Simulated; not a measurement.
# CrCuO2, a composed functional: a self-consistent calculation at fixed positions

Program: an electronic-structure code (development build), plane waves with its own PAW datasets. The cell is a known structure type with other elements put in, at an estimated volume. It was generated, and needn't be a real material.

## Input

Lengths are in Å, energies in eV and positions fractional. Keys for the starting density, mixing and convergence are left out.

```yaml
crystal:
  lattice:
    - [0.78424168, -2.9861541, 0.0]
    - [0.0, 1.59605565, -2.64287654]
    - [5.29309455, 2.9861541, 0.0]
  atoms:
    - { symbol: Cr, position: [0.0, 0.0, 0.0], spin: 3.0 }
    - { symbol: Cu, position: [0.5, 0.5, 0.5], spin: 1.0 }
    - { symbol: O, position: [0.1111, 0.8889, 0.3333] }
    - { symbol: O, position: [0.8889, 0.1111, 0.6667] }
kpoints:
  mp_grid: { grid: [4, 4, 2], shift: [0, 0, 0] }
magnetization:
  spin_polarized: true
scf:
  occupations: { method: fermi_dirac }
hamiltonian:
  pseudopotentials: { kind: paw }
  xc:
    exchange: pbe
    correlation: pbe
    exx: { coeff: 0.174, omega: 0.25 }
basis:
  ecutwfc: 420
```

## Result

The hybrid ran on the mesh above. Its free energy and density were then corrected to a 7×7×3 mesh, by adding the change that a PBE run showed between the two meshes.

- Free energy: -11133.2966 eV per cell, -2783.3241 eV per atom (its zero depends on the PAW datasets)
- Valence electrons: 45
- k-points at the start of the run: 14
- Spin: collinear
- Total spin moment of the cell: about 2.2 μB

Electrons near each atom are the smooth valence density's integral over a sphere (radii in Å: Cr 1.40, Cu 1.40, O 0.95). The spheres may overlap, only waves up to 11 Å⁻¹ are summed, and the values aren't ionic charges. The spin moments are the program's own, from other spheres that don't overlap.

| Atom | Electrons | Spin moment, μB |
|---|---|---|
| Cr 1 | 13.32 | 2.77 |
| Cu 2 | 19.00 | -0.89 |
| O 3 | 5.69 | -0.35 |
| O 4 | 5.69 | -0.35 |

Long-wave Fourier components of the smooth valence density, as its integral over the cell times exp(-iG·r), in electrons:

| h k l | d, Å | Re | Im |
|---|---|---|---|
| 0 0 1 | 5.810 | -10.7 | 0.00 |
| 0 0 2 | 2.905 | 18.9 | 0.00 |
| 1 -1 -1 | 2.643 | 1.27 | 0.00 |
| 0 1 0 | 2.643 | 1.27 | 0.00 |
| 1 0 0 | 2.643 | 1.27 | 0.00 |
| 0 1 1 | 2.556 | 23.1 | 0.00 |
| 1 0 -1 | 2.556 | 23.1 | 0.00 |
| 1 -1 0 | 2.556 | 23.1 | 0.00 |
| 1 -1 -2 | 2.279 | 13.4 | 0.00 |
| 0 1 -1 | 2.279 | 13.4 | 0.00 |
| 1 0 1 | 2.279 | 13.4 | 0.00 |
| 0 1 2 | 2.122 | -10.8 | 0.00 |
| 1 -1 1 | 2.122 | -10.8 | 0.00 |
| 1 0 -2 | 2.122 | -10.8 | 0.00 |

This state isn't known to be the ground state.
